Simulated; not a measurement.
# SiCs2F6, r2SCAN with spin-orbit coupling: a self-consistent calculation at fixed positions

Program: an electronic-structure code (development build), plane waves with its own PAW datasets. The cell is strained, with displaced atoms. It was generated, and needn't be a real material.

## Input

Lengths are in Å, energies in eV and positions fractional. Keys for the starting density, mixing and convergence are left out.

```yaml
crystal:
  lattice:
    - [0.0051, 4.538392, 4.489255]
    - [4.487443, 0.021172, 4.473183]
    - [4.494935, 4.529812, 0.01368]
  atoms:
    - { symbol: Si, position: [0.997135, 0.026187, 0.986843] }
    - { symbol: Cs, position: [0.239445, 0.256781, 0.248475] }
    - { symbol: Cs, position: [0.748271, 0.75393, 0.750853] }
    - { symbol: F, position: [0.773409, 0.217872, 0.210506] }
    - { symbol: F, position: [0.216437, 0.767705, 0.220763] }
    - { symbol: F, position: [0.20271, 0.786816, 0.793349] }
    - { symbol: F, position: [0.784723, 0.22993, 0.800126] }
    - { symbol: F, position: [0.200541, 0.229786, 0.780661] }
    - { symbol: F, position: [0.789415, 0.790445, 0.209871] }
kpoints:
  mp_grid: { grid: [4, 4, 4], shift: [0.0, 0.5, 0.0] }
magnetization:
  noncollinear: true
  spin_orbit: true
scf:
  occupations: { method: gaussian, width: 0.0108 }
hamiltonian:
  pseudopotentials: { kind: paw_fr }
  xc: r2scan
basis:
  ecutwfc: 500
```

## Result

- Free energy: -16853.9028 eV per cell, -1872.6559 eV per atom (its zero depends on the PAW datasets)
- Energy extrapolated to zero smearing: -16853.9028 eV per cell
- Valence electrons: 64
- k-points at the start of the run: 32
- Spin: spinor wavefunctions, with every site's spin moment under 0.01 μB

Electrons near each atom are the smooth valence density's integral over a sphere (radii in Å: Si 1.40, Cs 1.40, F 0.96). The spheres may overlap, only waves up to 11 Å⁻¹ are summed, and the values aren't ionic charges.

| Atom | Electrons |
|---|---|
| Si 1 | 4.28 |
| Cs 2 | 6.69 |
| Cs 3 | 6.69 |
| F 4 | 6.72 |
| F 5 | 6.67 |
| F 6 | 6.69 |
| F 7 | 6.74 |
| F 8 | 6.72 |
| F 9 | 6.69 |

Long-wave Fourier components of the smooth valence density, as the integral over the cell of the density times exp(-iG·r), in electrons:

| h k l | d, Å | Re | Im |
|---|---|---|---|
| 1 1 1 | 5.206 | 12.8 | -0.22 |
| 1 0 0 | 5.198 | 11.7 | 0.38 |
| 0 0 1 | 5.185 | 11.7 | -0.09 |
| 0 1 0 | 5.174 | 8.84 | -0.39 |
| 1 0 1 | 4.523 | 5.22 | 2.13 |
| 0 1 1 | 4.489 | 5.25 | -0.67 |
| 1 1 0 | 4.474 | 5.28 | 0.88 |
| 2 1 1 | 3.192 | -0.52 | 2.03 |
| 1 1 2 | 3.191 | -0.21 | 1.24 |
| 1 -1 0 | 3.182 | -2.16 | 0.93 |
| 0 1 -1 | 3.171 | -2.06 | -0.29 |
| 1 0 -1 | 3.170 | -1.08 | 0.01 |
| 1 2 1 | 3.168 | -1.78 | -0.62 |
| 2 1 2 | 2.730 | -0.57 | 1.59 |

This state isn't known to be the ground state.
